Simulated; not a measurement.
# BaLa2NiO5, BLYP: a self-consistent calculation at fixed positions

Program: an electronic-structure code (development build), plane waves with its own PAW datasets. The cell is a known structure type with other elements put in, at an estimated volume. It was generated, and needn't be a real material.

## Input

Lengths are in Å, energies in eV and positions fractional. Keys for the starting density, mixing and convergence are left out.

```yaml
crystal:
  lattice:
    - [0.0, 5.920985, 0.0]
    - [3.88214, 0.0, 0.0]
    - [1.94107, 2.960493, -5.818946]
  atoms:
    - { symbol: Ba, position: [0.5, 0.0, 0.0] }
    - { symbol: La, position: [0.2032, 0.2032, 0.5936] }
    - { symbol: La, position: [0.7968, 0.7968, 0.4064] }
    - { symbol: Ni, position: [0.0, 0.5, 0.0] }
    - { symbol: O, position: [0.3903, 0.65, 0.7] }
    - { symbol: O, position: [0.9097, 0.65, 0.7] }
    - { symbol: O, position: [0.6097, 0.35, 0.3] }
    - { symbol: O, position: [0.0903, 0.35, 0.3] }
    - { symbol: O, position: [0.0, 0.0, 0.0] }
kpoints:
  mp_grid: { grid: [4, 5, 3], shift: [0.0, 0.0, 0.5] }
magnetization:
  spin_polarized: false
scf:
  occupations: { method: fermi_dirac, width: 0.0626 }
  lower_state_search: "off"
hamiltonian:
  pseudopotentials: { kind: paw }
  xc: blyp
basis:
  ecutwfc: 420
```

## Result

- Free energy: -27212.2487 eV per cell, -3023.5832 eV per atom (its zero depends on the PAW datasets)
- Energy extrapolated to zero smearing: -27212.2018 eV per cell
- Valence electrons: 80
- k-points at the start of the run: 31
- Spin: not polarised

Electrons near each atom are the smooth valence density's integral over a sphere (radii in Å: Ba 1.40, La 1.40, Ni 1.38, O 0.95). The spheres may overlap, only waves up to 11 Å⁻¹ are summed, and the values aren't ionic charges.

| Atom | Electrons |
|---|---|
| Ba 1 | 7.33 |
| La 2 | 8.47 |
| La 3 | 8.47 |
| Ni 4 | 17.78 |
| O 5 | 5.68 |
| O 6 | 5.68 |
| O 7 | 5.68 |
| O 8 | 5.68 |
| O 9 | 5.76 |

Long-wave Fourier components of the smooth valence density, as its integral over the cell times exp(-iG·r), in electrons:

| h k l | d, Å | Re | Im |
|---|---|---|---|
| 0 0 1 | 5.819 | 8.78 | 0.00 |
| 1 0 0 | 5.277 | 20.3 | 0.00 |
| 1 0 1 | 5.277 | 20.3 | 0.00 |
| 0 1 0 | 3.683 | -13.8 | 0.00 |
| 0 1 1 | 3.683 | -13.8 | 0.00 |
| 1 1 1 | 3.247 | -4.87 | 0.00 |
| 1 -1 0 | 3.247 | -4.87 | 0.00 |
| 1 0 2 | 3.245 | 6.50 | 0.00 |
| 1 0 -1 | 3.245 | 6.50 | 0.00 |
| 2 0 1 | 2.961 | 11.2 | 0.00 |
| 0 0 2 | 2.909 | 9.56 | 0.00 |
| 1 1 0 | 2.835 | -17.8 | 0.00 |
| 1 1 2 | 2.835 | -17.8 | 0.00 |
| 1 -1 1 | 2.835 | -17.8 | 0.00 |

This state isn't known to be the ground state.
